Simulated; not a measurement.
# MgK2H4, a composed functional: a self-consistent calculation at fixed positions

Program: an electronic-structure code (development build), plane waves with its own PAW datasets. The cell is strained, with displaced atoms. It was generated, and needn't be a real material.

## Input

Lengths are in Å, energies in eV and positions fractional. Keys for the starting density, mixing and convergence are left out.

```yaml
crystal:
  lattice:
    - [0.015812, 3.961947, -0.045678]
    - [4.075329, 0.015812, 0.077221]
    - [1.915545, 2.065793, -6.739684]
  atoms:
    - { symbol: Mg, position: [0.985474, 0.05582, 0.003585] }
    - { symbol: K, position: [0.341533, 0.428205, 0.271017] }
    - { symbol: K, position: [0.636587, 0.674001, 0.681587] }
    - { symbol: H, position: [0.156633, 0.19486, 0.671399] }
    - { symbol: H, position: [0.802226, 0.855726, 0.291847] }
    - { symbol: H, position: [0.484515, 0.964161, 0.997082] }
    - { symbol: H, position: [0.884143, 0.535691, 0.008399] }
kpoints:
  mp_grid: { grid: [3, 3, 2], shift: [0, 0, 0] }
magnetization:
  spin_polarized: false
scf:
  occupations: { method: cold, width: 0.2624 }
hamiltonian:
  pseudopotentials: { kind: paw }
  xc: { preset: r2scan0, exx: 0.085 }
basis:
  ecutwfc: 500
```

## Result

The hybrid ran on the mesh above. Its free energy and density were then corrected to a 5×5×3 mesh, by adding the change that an r2SCAN run showed between the two meshes.

- Free energy: -5077.0394 eV per cell, -725.2913 eV per atom (its zero depends on the PAW datasets)
- Valence electrons: 32
- k-points at the start of the run: 10
- Spin: not polarised

Electrons near each atom are the smooth valence density's integral over a sphere (radii in Å: Mg 1.40, K 1.40, H 0.66). The spheres may overlap, only waves up to 11 Å⁻¹ are summed, and the values aren't ionic charges.

| Atom | Electrons |
|---|---|
| Mg 1 | 8.92 |
| K 2 | 7.89 |
| K 3 | 7.85 |
| H 4 | 0.63 |
| H 5 | 0.65 |
| H 6 | 0.67 |
| H 7 | 0.67 |

Long-wave Fourier components of the smooth valence density, as its integral over the cell times exp(-iG·r), in electrons:

| h k l | d, Å | Re | Im |
|---|---|---|---|
| 0 0 1 | 6.750 | 6.11 | -0.96 |
| 0 1 0 | 3.941 | -0.09 | 0.35 |
| 0 1 1 | 3.859 | 2.81 | -1.43 |
| 1 0 1 | 3.825 | 1.67 | -0.25 |
| 1 0 0 | 3.777 | 1.10 | 0.84 |
| 0 0 2 | 3.375 | -1.21 | -3.49 |
| 0 1 -1 | 3.079 | 13.1 | -5.59 |
| 1 0 2 | 3.008 | 14.3 | 3.51 |
| 0 1 2 | 2.964 | 14.7 | -2.61 |
| 1 0 -1 | 2.940 | 14.4 | 0.55 |
| 1 1 1 | 2.852 | 16.2 | -3.40 |
| 1 -1 0 | 2.828 | 15.2 | 6.44 |
| 1 -1 1 | 2.649 | 3.44 | 1.42 |
| 1 1 0 | 2.637 | 3.13 | -1.96 |

This state isn't known to be the ground state.
